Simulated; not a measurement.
# Rb3BrN, a composed functional: a self-consistent calculation at fixed positions

Program: an electronic-structure code (development build), plane waves with its own PAW datasets. The cell is a known structure type with other elements put in, at an estimated volume, with no exact symmetry. It was generated, and needn't be a real material.

## Input

Lengths are in Å, energies in eV and positions fractional. Keys for the starting density, mixing and convergence are left out.

```yaml
crystal:
  lattice:
    - [5.36942492, 0.03731716, 0.0399424]
    - [0.03731716, 5.66257831, 0.01398992]
    - [0.0399424, 0.01398992, 5.53266242]
  atoms:
    - { symbol: Rb, position: [0.456031, 0.476903, 0.997531] }
    - { symbol: Rb, position: [0.007689, 0.516558, 0.50591] }
    - { symbol: Rb, position: [0.539937, 0.001671, 0.579019] }
    - { symbol: Br, position: [0.01371, 0.009751, 0.965827] }
    - { symbol: "N", position: [0.504198, 0.464229, 0.504499] }
kpoints:
  mp_grid: { grid: [4, 3, 3], shift: [0.0, 0.0, 0.0] }
magnetization:
  spin_polarized: false
scf:
  occupations: { method: fermi_dirac }
  lower_state_search: "off"
hamiltonian:
  pseudopotentials: { kind: paw }
  xc: { exchange: { pbe: 0.71, rpbe: 0.29 }, correlation: pbesol }
basis:
  ecutwfc: 420
```

## Result

- Free energy: -13007.2248 eV per cell, -2601.4450 eV per atom (its zero depends on the PAW datasets)
- Energy extrapolated to zero smearing: -13007.1648 eV per cell
- Valence electrons: 39
- k-points at the start of the run: 19
- Spin: not polarised

Electrons near each atom are the smooth valence density's integral over a sphere (radii in Å: Rb 1.40, Br 1.40, N 1.02). The spheres may overlap, only waves up to 11 Å⁻¹ are summed, and the values aren't ionic charges.

| Atom | Electrons |
|---|---|
| Rb 1 | 7.50 |
| Rb 2 | 7.51 |
| Rb 3 | 7.51 |
| Br 4 | 6.08 |
| N 5 | 4.51 |

Long-wave Fourier components of the smooth valence density, as its integral over the cell times exp(-iG·r), in electrons:

| h k l | d, Å | Re | Im |
|---|---|---|---|
| 0 1 0 | 5.662 | -6.00 | -1.78 |
| 0 0 1 | 5.532 | -5.53 | 4.96 |
| 1 0 0 | 5.369 | -5.76 | -0.84 |
| 0 1 1 | 3.967 | 3.74 | 2.53 |
| 0 1 -1 | 3.947 | 3.55 | -3.83 |
| 1 1 0 | 3.922 | 2.77 | 4.72 |
| 1 0 1 | 3.881 | 1.87 | -4.53 |
| 1 -1 0 | 3.870 | 3.09 | 0.57 |
| 1 0 -1 | 3.825 | 2.91 | -1.28 |
| 1 1 1 | 3.221 | 11.6 | -2.46 |
| 1 -1 1 | 3.182 | 11.9 | -0.68 |
| 1 1 -1 | 3.179 | 12.4 | 0.38 |
| 1 -1 -1 | 3.160 | 12.8 | 2.10 |
| 0 2 0 | 2.831 | 16.7 | 1.34 |

This state isn't known to be the ground state.
